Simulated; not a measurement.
# La3Os2O10, PBE: a self-consistent calculation at fixed positions

Program: an electronic-structure code (development build), plane waves with its own PAW datasets. The cell matches entry 1004047 of the Crystallography Open Database, at 0.983 times its volume per atom.

## Input

Lengths are in Å, energies in eV and positions fractional. Keys for the starting density, mixing and convergence are left out.

```yaml
crystal:
  lattice:
    - [3.93258307, 3.95843244, 0.0]
    - [3.93258307, -3.95843244, 0.0]
    - [3.00989996, 0.0, -6.23739192]
  atoms:
    - { symbol: La, position: [0.5, 0.5, 0.0] }
    - { symbol: La, position: [0.24319, 0.75681, 0.5] }
    - { symbol: La, position: [0.75681, 0.24319, 0.5] }
    - { symbol: Os, position: [0.13397, 0.13397, 0.82162], spin: 2.0 }
    - { symbol: Os, position: [0.86603, 0.86603, 0.17838], spin: 2.0 }
    - { symbol: O, position: [0.86059, 0.86059, 0.8941] }
    - { symbol: O, position: [0.13941, 0.13941, 0.1059] }
    - { symbol: O, position: [0.37728, 0.90258, 0.78779] }
    - { symbol: O, position: [0.09742, 0.62272, 0.21221] }
    - { symbol: O, position: [0.62272, 0.09742, 0.21221] }
    - { symbol: O, position: [0.90258, 0.37728, 0.78779] }
    - { symbol: O, position: [0.40242, 0.40242, 0.71862] }
    - { symbol: O, position: [0.59758, 0.59758, 0.28138] }
    - { symbol: O, position: [0.17857, 0.17857, 0.52311] }
    - { symbol: O, position: [0.82143, 0.82143, 0.47689] }
kpoints:
  mp_grid: { grid: [4, 4, 3], shift: [0.0, 0.0, 0.0] }
magnetization:
  spin_polarized: true
scf:
  occupations: { method: fermi_dirac }
hamiltonian:
  pseudopotentials: { kind: paw }
  xc: pbe
basis:
  ecutwfc: 420
```

## Result

- Free energy: -47203.7660 eV per cell, -3146.9177 eV per atom (its zero depends on the PAW datasets)
- Energy extrapolated to zero smearing: -47203.6784 eV per cell
- Valence electrons: 125
- k-points at the start of the run: 17
- Spin: collinear, with every site's spin moment under 0.01 μB

Electrons near each atom are the smooth valence density's integral over a sphere (radii in Å: La 1.40, Os 1.40, O 0.95). The spheres may overlap, only waves up to 11 Å⁻¹ are summed, and the values aren't ionic charges.

| Atom | Electrons |
|---|---|
| La 1 | 8.20 |
| La 2 | 8.21 |
| La 3 | 8.21 |
| Os 4 | 15.99 |
| Os 5 | 15.99 |
| O 6 | 5.72 |
| O 7 | 5.72 |
| O 8 | 5.72 |
| O 9 | 5.72 |
| O 10 | 5.72 |
| O 11 | 5.72 |
| O 12 | 5.80 |
| O 13 | 5.80 |
| O 14 | 5.73 |
| O 15 | 5.73 |

Long-wave Fourier components of the smooth valence density, as its integral over the cell times exp(-iG·r), in electrons:

| h k l | d, Å | Re | Im |
|---|---|---|---|
| 0 0 1 | 6.237 | 4.25 | 0.00 |
| 0 1 0 | 5.279 | 14.1 | 0.00 |
| 1 0 0 | 5.279 | 14.1 | 0.00 |
| 0 1 1 | 4.884 | 22.6 | 0.00 |
| 1 0 1 | 4.884 | 22.6 | 0.00 |
| 1 -1 0 | 3.958 | 26.7 | 0.00 |
| 1 1 1 | 3.890 | 21.1 | 0.00 |
| 1 1 0 | 3.542 | 5.06 | 0.00 |
| 0 1 -1 | 3.508 | -14.0 | 0.00 |
| 1 0 -1 | 3.508 | -14.0 | 0.00 |
| 1 -1 1 | 3.342 | 14.3 | 0.00 |
| 1 -1 -1 | 3.342 | 14.3 | 0.00 |
| 0 1 2 | 3.173 | -0.08 | 0.00 |
| 1 0 2 | 3.173 | -0.08 | 0.00 |

This state isn't known to be the ground state.
